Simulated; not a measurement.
# YSmN4C2, PBE: a self-consistent calculation at fixed positions

Program: an electronic-structure code (development build), plane waves with its own PAW datasets. The cell is a crystal's, with a point defect. It was generated, and needn't be a real material.

## Input

Lengths are in Å, energies in eV and positions fractional. Keys for the starting density, mixing and convergence are left out.

```yaml
crystal:
  lattice:
    - [1.905908, 3.371419, 0.051365]
    - [-1.80937, 3.315683, 0.009771]
    - [0.119617, 0.101508, 10.855816]
  atoms:
    - { symbol: "Y", position: [0.997026, 0.998925, 0.497764] }
    - { symbol: Sm, position: [0.991163, 0.003365, 0.002214] }
    - { symbol: "N", position: [0.65984, 0.67103, 0.380024] }
    - { symbol: "N", position: [0.329531, 0.33391, 0.880909] }
    - { symbol: "N", position: [0.664297, 0.671275, 0.119849] }
    - { symbol: "N", position: [0.336168, 0.33351, 0.620005] }
    - { symbol: C, position: [0.668899, 0.671469, 0.249154] }
    - { symbol: C, position: [0.331836, 0.336708, 0.75211] }
kpoints:
  mp_grid: { grid: [6, 6, 2], shift: [0.5, 0.0, 0.0] }
magnetization:
  spin_polarized: false
scf:
  occupations: { method: methfessel_paxton, width: 0.2772 }
  lower_state_search: "off"
hamiltonian:
  pseudopotentials: { kind: paw }
  xc: pbe
basis:
  ecutwfc: 420
```

## Result

- Free energy: -14128.6829 eV per cell, -1766.0854 eV per atom (its zero depends on the PAW datasets)
- Energy extrapolated to zero smearing: -14128.6438 eV per cell
- Valence electrons: 55
- k-points at the start of the run: 36
- Spin: not polarised

Electrons near each atom are the smooth valence density's integral over a sphere (radii in Å: Y 1.40, Sm 1.40, N 1.02, C 1.06). The spheres may overlap, only waves up to 11 Å⁻¹ are summed, and the values aren't ionic charges.

| Atom | Electrons |
|---|---|
| Y 1 | 8.77 |
| Sm 2 | 13.73 |
| N 3 | 4.96 |
| N 4 | 4.98 |
| N 5 | 4.98 |
| N 6 | 4.93 |
| C 7 | 4.17 |
| C 8 | 4.14 |

Long-wave Fourier components of the smooth valence density, as its integral over the cell times exp(-iG·r), in electrons:

| h k l | d, Å | Re | Im |
|---|---|---|---|
| 0 0 1 | 10.852 | 4.97 | -0.37 |
| 0 0 2 | 5.426 | 15.8 | -0.08 |
| 0 0 3 | 3.618 | 3.81 | -0.66 |
| 1 1 0 | 3.342 | 5.54 | 0.54 |
| 1 0 0 | 3.287 | 5.38 | 0.53 |
| 1 1 1 | 3.210 | -8.92 | 0.10 |
| 0 1 0 | 3.207 | 5.53 | 0.02 |
| 1 1 -1 | 3.178 | 15.7 | 0.28 |
| 1 0 1 | 3.171 | 16.0 | 0.29 |
| 1 0 -1 | 3.122 | -8.37 | 0.43 |
| 0 1 -1 | 3.084 | -8.50 | 0.17 |
| 0 1 1 | 3.067 | 15.5 | -0.66 |
| 1 1 2 | 2.869 | 15.0 | 0.25 |
| 1 0 2 | 2.847 | 14.9 | 0.44 |

This state isn't known to be the ground state.
